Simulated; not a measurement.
# O12Ag4N4, r2SCAN: a self-consistent calculation at fixed positions

Program: an electronic-structure code (development build), plane waves with its own PAW datasets. The cell is disordered. It was generated, and needn't be a real material.

## Input

Lengths are in Å, energies in eV and positions fractional. Keys for the starting density, mixing and convergence are left out.

```yaml
crystal:
  lattice:
    - [6.650835, -0.227773, -0.19879]
    - [0.814286, 6.896507, 0.10934]
    - [-1.329462, -0.290789, 6.057274]
  atoms:
    - { symbol: O, position: [0.952561, 0.945932, 0.325523] }
    - { symbol: O, position: [0.006599, 0.61291, 0.842091] }
    - { symbol: O, position: [0.998582, 0.877806, 0.00929] }
    - { symbol: O, position: [0.754819, 0.697206, 0.989858] }
    - { symbol: O, position: [0.391045, 0.33471, 0.160224] }
    - { symbol: O, position: [0.641177, 0.393646, 0.928482] }
    - { symbol: O, position: [0.984185, 0.865952, 0.670349] }
    - { symbol: O, position: [0.775195, 0.741457, 0.40555] }
    - { symbol: O, position: [0.883544, 0.475057, 0.539283] }
    - { symbol: O, position: [0.451984, 0.16629, 0.898924] }
    - { symbol: O, position: [0.741223, 0.050731, 0.051218] }
    - { symbol: O, position: [0.296478, 0.813253, 0.643286] }
    - { symbol: Ag, position: [0.11652, 0.589178, 0.285526] }
    - { symbol: Ag, position: [0.423373, 0.858661, 0.121253] }
    - { symbol: Ag, position: [0.00615, 0.231, 0.870775] }
    - { symbol: Ag, position: [0.265799, 0.164225, 0.475679] }
    - { symbol: "N", position: [0.303235, 0.47486, 0.843208] }
    - { symbol: "N", position: [0.720045, 0.056506, 0.483825] }
    - { symbol: "N", position: [0.624588, 0.344023, 0.585157] }
    - { symbol: "N", position: [0.589715, 0.933171, 0.725471] }
kpoints:
  mp_grid: { grid: [3, 3, 3], shift: [0.0, 0.0, 0.5] }
magnetization:
  spin_polarized: false
scf:
  occupations: { method: fermi_dirac, width: 0.0193 }
  lower_state_search: "off"
hamiltonian:
  pseudopotentials: { kind: paw }
  xc: r2scan
basis:
  ecutwfc: 500
```

## Result

- Free energy: -38701.6091 eV per cell, -1935.0805 eV per atom (its zero depends on the PAW datasets)
- Energy extrapolated to zero smearing: -38701.5983 eV per cell
- Valence electrons: 168
- k-points at the start of the run: 14
- Spin: not polarised

Electrons near each atom are the smooth valence density's integral over a sphere (radii in Å: O 0.95, Ag 1.40, N 1.02). The spheres may overlap, only waves up to 11 Å⁻¹ are summed, and the values aren't ionic charges.

| Atom | Electrons |
|---|---|
| O 1 | 5.21 |
| O 2 | 5.17 |
| O 3 | 5.21 |
| O 4 | 5.16 |
| O 5 | 5.23 |
| O 6 | 5.14 |
| O 7 | 5.14 |
| O 8 | 5.16 |
| O 9 | 5.19 |
| O 10 | 5.21 |
| O 11 | 5.18 |
| O 12 | 5.22 |
| Ag 13 | 17.67 |
| Ag 14 | 17.64 |
| Ag 15 | 17.67 |
| Ag 16 | 17.68 |
| N 17 | 4.03 |
| N 18 | 4.09 |
| N 19 | 4.05 |
| N 20 | 4.04 |

Long-wave Fourier components of the smooth valence density, as its integral over the cell times exp(-iG·r), in electrons:

| h k l | d, Å | Re | Im |
|---|---|---|---|
| 0 1 0 | 6.917 | 12.7 | 0.35 |
| 1 0 0 | 6.444 | 15.7 | -15.1 |
| 0 0 1 | 6.020 | 10.1 | -2.16 |
| 1 0 -1 | 5.038 | 5.87 | 1.90 |
| 1 1 0 | 4.892 | -19.7 | 5.44 |
| 0 1 -1 | 4.628 | -20.0 | 2.88 |
| 1 -1 0 | 4.556 | -6.90 | -2.62 |
| 0 1 1 | 4.459 | 20.5 | 4.90 |
| 1 1 -1 | 4.252 | -4.18 | -13.9 |
| 1 0 1 | 3.955 | -18.0 | 14.3 |
| 1 -1 -1 | 3.913 | -9.06 | 10.7 |
| 1 1 1 | 3.462 | 23.4 | 2.95 |
| 0 2 0 | 3.458 | -12.7 | 0.99 |
| 1 -1 1 | 3.405 | -5.67 | 22.3 |

This state isn't known to be the ground state.
